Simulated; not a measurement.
# Re2, r2SCAN: a self-consistent calculation at fixed positions

Program: an electronic-structure code (development build), plane waves with its own PAW datasets. The cell is a known structure type with other elements put in, at an estimated volume. It was generated, and needn't be a real material.

## Input

Lengths are in Å, energies in eV and positions fractional. Keys for the starting density, mixing and convergence are left out.

```yaml
crystal:
  lattice:
    - [3.4292372, 0.0, 0.0]
    - [-1.71461811, 2.9698103, 0.0]
    - [0.0, -1.97987056, 2.98268767]
  atoms:
    - { symbol: Re, position: [0.23362, 0.46724, 0.70086] }
    - { symbol: Re, position: [0.76638, 0.53276, 0.29914] }
kpoints:
  mp_grid: { grid: [6, 7, 6], shift: [0.5, 0.5, 0.0] }
magnetization:
  spin_polarized: false
scf:
  occupations: { method: fermi_dirac }
  lower_state_search: "off"
hamiltonian:
  pseudopotentials: { kind: paw }
  xc: r2scan
basis:
  ecutwfc: 500
```

## Result

- Free energy: -21758.2281 eV per cell, -10879.1141 eV per atom (its zero depends on the PAW datasets)
- Energy extrapolated to zero smearing: -21758.2062 eV per cell
- Valence electrons: 30
- k-points at the start of the run: 126
- Spin: not polarised

Electrons near each atom are the smooth valence density's integral over a sphere (radii in Å: Re 1.40). The spheres may overlap, only waves up to 11 Å⁻¹ are summed, and the values aren't ionic charges.

| Atom | Electrons |
|---|---|
| Re 1 | 14.50 |
| Re 2 | 14.50 |

Long-wave Fourier components of the smooth valence density, as its integral over the cell times exp(-iG·r), in electrons:

| h k l | d, Å | Re | Im |
|---|---|---|---|
| 0 0 1 | 2.983 | -5.15 | 0.00 |
| 0 1 -1 | 2.819 | 1.64 | 0.00 |
| 1 0 0 | 2.819 | 1.64 | 0.00 |
| 1 -1 0 | 2.819 | 1.64 | 0.00 |
| 0 1 0 | 2.474 | -12.7 | 0.00 |
| 1 0 -1 | 2.474 | -12.7 | 0.00 |
| 1 -1 1 | 2.474 | -12.7 | 0.00 |
| 0 1 -2 | 1.787 | 6.57 | 0.00 |
| 1 0 1 | 1.787 | 6.57 | 0.00 |
| 1 -1 -1 | 1.787 | 6.57 | 0.00 |
| 1 -2 1 | 1.715 | 6.55 | 0.00 |
| 1 1 -1 | 1.715 | 6.55 | 0.00 |
| 2 -1 0 | 1.715 | 6.55 | 0.00 |
| 1 0 -2 | 1.533 | 2.38 | 0.00 |

This state isn't known to be the ground state.
